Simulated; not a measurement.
# SeC2OH4, PBE: a self-consistent calculation at fixed positions

Program: an electronic-structure code (development build), plane waves with its own PAW datasets. The system is an isolated atom, molecule or cluster in a periodic box.

## Input

Lengths are in Å, energies in eV and positions fractional. Keys for the starting density, mixing and convergence are left out.

```yaml
crystal:
  lattice:
    - [12.911524, 0.0, 0.0]
    - [0.0, 13.253512, 0.0]
    - [0.0, 0.0, 13.232351]
  atoms:
    - { symbol: Se, position: [0.601779416, 0.61205492, 0.388565462] }
    - { symbol: C, position: [0.501505046, 0.58078126, 0.469483299] }
    - { symbol: O, position: [0.51339565, 0.52957798, 0.561977832] }
    - { symbol: C, position: [0.479194038, 0.427745829, 0.555170253] }
    - { symbol: H, position: [0.424946959, 0.605483111, 0.444168618] }
    - { symbol: H, position: [0.513292153, 0.38794508, 0.489590761] }
    - { symbol: H, position: [0.398220584, 0.444588028, 0.534010379] }
    - { symbol: H, position: [0.487448452, 0.389782048, 0.611434538] }
kpoints:
  mp_grid: { grid: [1, 1, 1], shift: [0.0, 0.0, 0.0] }
magnetization:
  spin_polarized: false
scf:
  occupations: { method: fermi_dirac, width: 0.0231 }
  lower_state_search: "off"
hamiltonian:
  pseudopotentials: { kind: paw }
  xc: pbe
basis:
  ecutwfc: 420
```

## Result

- Free energy: -6598.6623 eV per cell, -824.8328 eV per atom (its zero depends on the PAW datasets)
- Energy extrapolated to zero smearing: -6598.6623 eV per cell
- Valence electrons: 34
- k-points at the start of the run: 1
- Spin: not polarised

Electrons near each atom are the smooth valence density's integral over a sphere (radii in Å: Se 1.40, C 1.06, O 0.95, H 0.66). The spheres may overlap, only waves up to 11 Å⁻¹ are summed, and the values aren't ionic charges.

| Atom | Electrons |
|---|---|
| Se 1 | 15.29 |
| C 2 | 4.45 |
| O 3 | 5.94 |
| C 4 | 4.93 |
| H 5 | 0.87 |
| H 6 | 0.86 |
| H 7 | 0.87 |
| H 8 | 1.15 |

Long-wave Fourier components of the smooth valence density, as its integral over the cell times exp(-iG·r), in electrons:

| h k l | d, Å | Re | Im |
|---|---|---|---|
| 0 1 0 | 13.254 | -27.8 | 10.5 |
| 0 0 1 | 13.232 | -28.4 | -6.82 |
| 1 0 0 | 12.912 | -29.7 | 8.45 |
| 0 1 1 | 9.364 | 30.9 | -3.56 |
| 0 1 -1 | 9.364 | 16.0 | -12.4 |
| 1 1 0 | 9.248 | 18.3 | -14.6 |
| 1 -1 0 | 9.248 | 30.6 | 2.08 |
| 1 0 1 | 9.241 | 30.9 | -1.42 |
| 1 0 -1 | 9.241 | 19.2 | -10.9 |
| 1 1 1 | 7.580 | -26.5 | 11.4 |
| 1 1 -1 | 7.580 | -5.75 | 10.4 |
| 1 -1 1 | 7.580 | -23.8 | -8.14 |
| 1 -1 -1 | 7.580 | -27.1 | 4.54 |
| 0 2 0 | 6.627 | 12.9 | -15.2 |

This state isn't known to be the ground state.
